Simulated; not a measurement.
# Fe2V4O12, PBE +U: a self-consistent calculation at fixed positions

Program: an electronic-structure code (development build), plane waves with its own PAW datasets. The cell is a known structure type with other elements put in, at an estimated volume. It was generated, and needn't be a real material.

## Input

Lengths are in Å, energies in eV and positions fractional. Keys for the starting density, mixing and convergence are left out.

```yaml
crystal:
  lattice:
    - [0.0, 3.55004424, 0.0]
    - [9.36693362, -3.55004424, 0.0]
    - [2.46298999, 0.0, -6.23669193]
  atoms:
    - { symbol: Fe, position: [0.0, 0.0, 0.0], spin: 4.0 }
    - { symbol: Fe, position: [0.0, 0.5, 0.0], spin: 4.0 }
    - { symbol: V, position: [0.8148, 0.3063, 0.6554], spin: 2.0 }
    - { symbol: V, position: [0.8148, 0.8063, 0.6554], spin: 2.0 }
    - { symbol: V, position: [0.2022, 0.1937, 0.3446], spin: 2.0 }
    - { symbol: V, position: [0.2022, 0.6937, 0.3446], spin: 2.0 }
    - { symbol: O, position: [0.673, 0.154, 0.89], spin: 0.0 }
    - { symbol: O, position: [0.673, 0.654, 0.89], spin: 0.0 }
    - { symbol: O, position: [0.365, 0.346, 0.11], spin: 0.0 }
    - { symbol: O, position: [0.365, 0.846, 0.11], spin: 0.0 }
    - { symbol: O, position: [0.978, 0.465, 0.723], spin: 0.0 }
    - { symbol: O, position: [0.978, 0.965, 0.723], spin: 0.0 }
    - { symbol: O, position: [0.048, 0.035, 0.277], spin: 0.0 }
    - { symbol: O, position: [0.048, 0.535, 0.277], spin: 0.0 }
    - { symbol: O, position: [0.708, 0.192, 0.436], spin: 0.0 }
    - { symbol: O, position: [0.708, 0.692, 0.436], spin: 0.0 }
    - { symbol: O, position: [0.324, 0.308, 0.564], spin: 0.0 }
    - { symbol: O, position: [0.324, 0.808, 0.564], spin: 0.0 }
kpoints:
  mp_grid: { grid: [6, 2, 3], shift: [0.5, 0.5, 0.5] }
magnetization:
  spin_polarized: true
scf:
  occupations: { method: fermi_dirac }
hamiltonian:
  pseudopotentials: { kind: paw }
  xc: pbe
  hubbard:
    projectors: all-electron-ortho-atomic
    sites:
      - { species: Fe, l: d, u_eff: 1.04 }
      - { species: V, l: d, u_eff: 6.04 }
basis:
  ecutwfc: 420
```

## Result

- Free energy: -27400.0429 eV per cell, -1522.2246 eV per atom (its zero depends on the PAW datasets)
- Energy extrapolated to zero smearing: -27399.9872 eV per cell
- Valence electrons: 156
- k-points at the start of the run: 18 (the crystal's symmetry wasn't imposed)
- Spin: collinear
- Total spin moment of the cell: about 8.8 μB

Electrons near each atom are the smooth valence density's integral over a sphere (radii in Å: Fe 1.40, V 1.40, O 0.95). The spheres may overlap, only waves up to 11 Å⁻¹ are summed, and the values aren't ionic charges. The spin moments are the program's own, from other spheres that don't overlap.

| Atom | Electrons | Spin moment, μB |
|---|---|---|
| Fe 1 | 15.26 | 3.35 |
| Fe 2 | 15.26 | 3.33 |
| V 3 | 14.04 | 0.54 |
| V 4 | 14.01 | 0.24 |
| V 5 | 14.01 | 0.21 |
| V 6 | 14.01 | 0.23 |
| O 7 | 5.72 | -0.04 |
| O 8 | 5.70 | -0.03 |
| O 9 | 5.70 | -0.02 |
| O 10 | 5.70 | -0.03 |
| O 11 | 5.73 | -0.04 |
| O 12 | 5.72 | -0.03 |
| O 13 | 5.73 | -0.01 |
| O 14 | 5.72 | -0.03 |
| O 15 | 5.78 | -0.04 |
| O 16 | 5.78 | -0.04 |
| O 17 | 5.78 | -0.10 |
| O 18 | 5.78 | -0.04 |

Long-wave Fourier components of the smooth valence density, as the integral over the cell of the density times exp(-iG·r), in electrons:

| h k l | d, Å | Re | Im |
|---|---|---|---|
| 0 1 0 | 8.712 | -0.02 | -0.06 |
| 0 1 1 | 6.279 | 0.05 | -0.02 |
| 0 0 1 | 6.237 | -3.62 | 0.06 |
| 0 2 1 | 4.412 | 25.5 | -0.05 |
| 0 1 -1 | 4.368 | -0.03 | 0.06 |
| 0 2 0 | 4.356 | -8.08 | 0.02 |
| 1 -1 0 | 3.550 | -0.05 | 0.00 |
| 0 1 2 | 3.353 | 0.02 | 0.03 |
| 1 0 0 | 3.288 | 36.3 | -0.13 |
| 1 -2 0 | 3.288 | 36.3 | -0.19 |
| 0 2 2 | 3.139 | 54.4 | -0.01 |
| 0 0 2 | 3.118 | 9.24 | 0.00 |
| 0 3 1 | 3.105 | -0.06 | -0.02 |
| 1 0 1 | 3.090 | -20.8 | 3.10 |

This state isn't known to be the ground state.
